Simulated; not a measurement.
# La2O4, PBE: a self-consistent calculation at fixed positions

Program: an electronic-structure code (development build), plane waves with its own PAW datasets. The cell is a known structure type with other elements put in, at an estimated volume. It was generated, and needn't be a real material.

## Input

Lengths are in Å, energies in eV and positions fractional. Keys for the starting density, mixing and convergence are left out.

```yaml
crystal:
  lattice:
    - [-1.949841, 3.193561, 3.745088]
    - [3.899682, 0.0, 0.0]
    - [1.949841, 3.193561, -3.745088]
  atoms:
    - { symbol: La, position: [0.8116, 0.5616, 0.6884] }
    - { symbol: La, position: [0.1884, 0.4384, 0.3116] }
    - { symbol: O, position: [0.2117, 0.1608, 0.8901] }
    - { symbol: O, position: [0.6099, 0.1608, 0.2883] }
    - { symbol: O, position: [0.7883, 0.8392, 0.1099] }
    - { symbol: O, position: [0.3901, 0.8392, 0.7117] }
kpoints:
  mp_grid: { grid: [4, 5, 4], shift: [0.5, 0.0, 0.5] }
magnetization:
  spin_polarized: false
scf:
  occupations: { method: gaussian, width: 0.0255 }
  lower_state_search: "off"
hamiltonian:
  pseudopotentials: { kind: paw }
  xc: pbe
basis:
  ecutwfc: 420
```

## Result

- Free energy: -14768.9529 eV per cell, -2461.4921 eV per atom (its zero depends on the PAW datasets)
- Energy extrapolated to zero smearing: -14768.9520 eV per cell
- Valence electrons: 46
- k-points at the start of the run: 26
- Spin: not polarised

Electrons near each atom are the smooth valence density's integral over a sphere (radii in Å: La 1.40, O 0.95). The spheres may overlap, only waves up to 11 Å⁻¹ are summed, and the values aren't ionic charges.

| Atom | Electrons |
|---|---|
| La 1 | 8.10 |
| La 2 | 8.10 |
| O 3 | 5.40 |
| O 4 | 5.40 |
| O 5 | 5.40 |
| O 6 | 5.40 |

Long-wave Fourier components of the smooth valence density, as its integral over the cell times exp(-iG·r), in electrons:

| h k l | d, Å | Re | Im |
|---|---|---|---|
| 0 0 1 | 4.860 | 0.52 | 0.00 |
| 1 0 0 | 4.860 | -0.52 | 0.00 |
| 1 0 -1 | 3.745 | -0.99 | 0.00 |
| 0 1 0 | 3.459 | 1.26 | 0.00 |
| 1 -1 -1 | 3.459 | 1.26 | 0.00 |
| 1 0 1 | 3.194 | 6.11 | 0.00 |
| 0 1 -1 | 2.488 | 8.22 | 0.00 |
| 1 1 0 | 2.488 | -8.22 | 0.00 |
| 1 -1 -2 | 2.488 | 8.21 | 0.00 |
| 2 -1 -1 | 2.488 | -8.21 | 0.00 |
| 0 0 2 | 2.430 | -8.96 | 0.00 |
| 2 0 0 | 2.430 | -8.96 | 0.00 |
| 0 1 2 | 2.346 | 10.6 | 0.00 |
| 1 1 1 | 2.346 | 10.6 | 0.00 |

This state isn't known to be the ground state.
